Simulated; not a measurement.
# Ba2Zn2S2O2, r2SCAN: a self-consistent calculation at fixed positions

Program: an electronic-structure code (development build), plane waves with its own PAW datasets. The cell is a crystal's, with a point defect. It was generated, and needn't be a real material.

## Input

Lengths are in Å, energies in eV and positions fractional. Keys for the starting density, mixing and convergence are left out.

```yaml
crystal:
  lattice:
    - [4.012183, 0.041126, 0.113194]
    - [1.939377, -6.475686, 0.062138]
    - [-0.174781, 0.005275, -6.304343]
  atoms:
    - { symbol: Ba, position: [0.377994, 0.216422, 0.741744] }
    - { symbol: Ba, position: [0.59768, 0.788394, 0.235061] }
    - { symbol: Zn, position: [0.086447, 0.808707, 0.749096] }
    - { symbol: S, position: [0.912316, 0.185205, 0.256032] }
    - { symbol: S, position: [0.685985, 0.617776, 0.754612] }
    - { symbol: Zn, position: [0.303834, 0.388321, 0.249479] }
    - { symbol: O, position: [0.989388, 0.000832, 0.987764] }
    - { symbol: O, position: [0.994355, 0.997077, 0.49817] }
kpoints:
  mp_grid: { grid: [5, 3, 3], shift: [0.0, 0.5, 0.0] }
magnetization:
  spin_polarized: false
scf:
  occupations: { method: cold, width: 0.0921 }
  lower_state_search: "off"
hamiltonian:
  pseudopotentials: { kind: paw }
  xc: r2scan
basis:
  ecutwfc: 500
```

## Result

- Free energy: -21533.6980 eV per cell, -2691.7123 eV per atom (its zero depends on the PAW datasets)
- Energy extrapolated to zero smearing: -21533.6984 eV per cell
- Valence electrons: 68
- k-points at the start of the run: 23
- Spin: not polarised

Electrons near each atom are the smooth valence density's integral over a sphere (radii in Å: Ba 1.40, Zn 1.40, S 1.32, O 0.95). The spheres may overlap, only waves up to 11 Å⁻¹ are summed, and the values aren't ionic charges.

| Atom | Electrons |
|---|---|
| Ba 1 | 7.35 |
| Ba 2 | 7.37 |
| Zn 3 | 11.64 |
| S 4 | 5.37 |
| S 5 | 5.39 |
| Zn 6 | 11.28 |
| O 7 | 5.63 |
| O 8 | 5.63 |

Long-wave Fourier components of the smooth valence density, as the integral over the cell of the density times exp(-iG·r), in electrons:

| h k l | d, Å | Re | Im |
|---|---|---|---|
| 0 1 0 | 6.495 | 8.50 | 2.04 |
| 0 0 1 | 6.297 | 0.28 | 0.42 |
| 0 1 -1 | 4.527 | 11.0 | -5.90 |
| 0 1 1 | 4.515 | -11.2 | 7.66 |
| 1 0 0 | 3.851 | 9.13 | -8.51 |
| 1 1 0 | 3.807 | 8.17 | 9.09 |
| 1 0 -1 | 3.366 | -0.29 | -6.96 |
| 1 1 -1 | 3.338 | 0.47 | -7.02 |
| 0 2 0 | 3.248 | -4.15 | 9.84 |
| 1 0 1 | 3.211 | -0.56 | 7.95 |
| 1 1 1 | 3.183 | -0.82 | 6.47 |
| 0 0 2 | 3.148 | -21.0 | -0.03 |
| 1 -1 0 | 2.972 | 19.7 | -1.90 |
| 1 2 0 | 2.911 | 18.0 | 3.42 |

This state isn't known to be the ground state.
